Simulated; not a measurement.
# KAuH6, a composed functional: a self-consistent calculation at fixed positions

Program: an electronic-structure code (development build), plane waves with its own PAW datasets. The cell is a known structure type with other elements put in, at an estimated volume. It was generated, and needn't be a real material.

## Input

Lengths are in Å, energies in eV and positions fractional. Keys for the starting density, mixing and convergence are left out.

```yaml
crystal:
  lattice:
    - [3.435195, 1.983312, 2.234829]
    - [-3.435195, 1.983312, 2.234829]
    - [0.0, -3.966624, 2.234829]
  atoms:
    - { symbol: K, position: [0.5, 0.5001, 0.5] }
    - { symbol: Au, position: [0.0, 0.0, 0.0] }
    - { symbol: H, position: [0.2787, 0.2787, 0.9493] }
    - { symbol: H, position: [0.9493, 0.2787, 0.2787] }
    - { symbol: H, position: [0.2787, 0.9493, 0.2787] }
    - { symbol: H, position: [0.0507, 0.7213, 0.7213] }
    - { symbol: H, position: [0.7213, 0.7213, 0.0507] }
    - { symbol: H, position: [0.7213, 0.0507, 0.7213] }
kpoints:
  mp_grid: { grid: [4, 4, 4], shift: [0.5, 0.5, 0.5] }
magnetization:
  spin_polarized: false
scf:
  occupations: { method: fermi_dirac }
  lower_state_search: "off"
hamiltonian:
  pseudopotentials: { kind: paw }
  xc: { exchange: rpw86, correlation: pbe }
basis:
  ecutwfc: 420
```

## Result

- Free energy: -14880.2071 eV per cell, -1860.0259 eV per atom (its zero depends on the PAW datasets)
- Energy extrapolated to zero smearing: -14880.2071 eV per cell
- Valence electrons: 34
- k-points at the start of the run: 20
- Spin: not polarised

Electrons near each atom are the smooth valence density's integral over a sphere (radii in Å: K 1.40, Au 1.40, H 0.66). The spheres may overlap, only waves up to 11 Å⁻¹ are summed, and the values aren't ionic charges.

| Atom | Electrons |
|---|---|
| K 1 | 7.87 |
| Au 2 | 18.17 |
| H 3 | 0.65 |
| H 4 | 0.65 |
| H 5 | 0.65 |
| H 6 | 0.65 |
| H 7 | 0.65 |
| H 8 | 0.65 |

Long-wave Fourier components of the smooth valence density, as its integral over the cell times exp(-iG·r), in electrons:

| h k l | d, Å | Re | Im |
|---|---|---|---|
| 1 0 0 | 4.450 | 9.39 | 0.00 |
| 0 0 1 | 4.450 | 9.39 | 0.00 |
| 0 1 0 | 4.450 | 9.39 | 0.00 |
| 1 0 -1 | 3.435 | 18.6 | 0.00 |
| 1 -1 0 | 3.435 | 18.6 | 0.00 |
| 0 1 -1 | 3.435 | 18.6 | 0.00 |
| 0 1 1 | 2.921 | 15.3 | 0.00 |
| 1 1 0 | 2.921 | 15.3 | 0.00 |
| 1 0 1 | 2.921 | 15.3 | 0.00 |
| 1 1 -1 | 2.719 | 7.13 | 0.00 |
| 1 -1 -1 | 2.719 | 7.13 | 0.00 |
| 1 -1 1 | 2.719 | 7.13 | 0.00 |
| 1 1 1 | 2.235 | 1.60 | 0.00 |
| 2 0 0 | 2.225 | 10.6 | 0.00 |

This state isn't known to be the ground state.
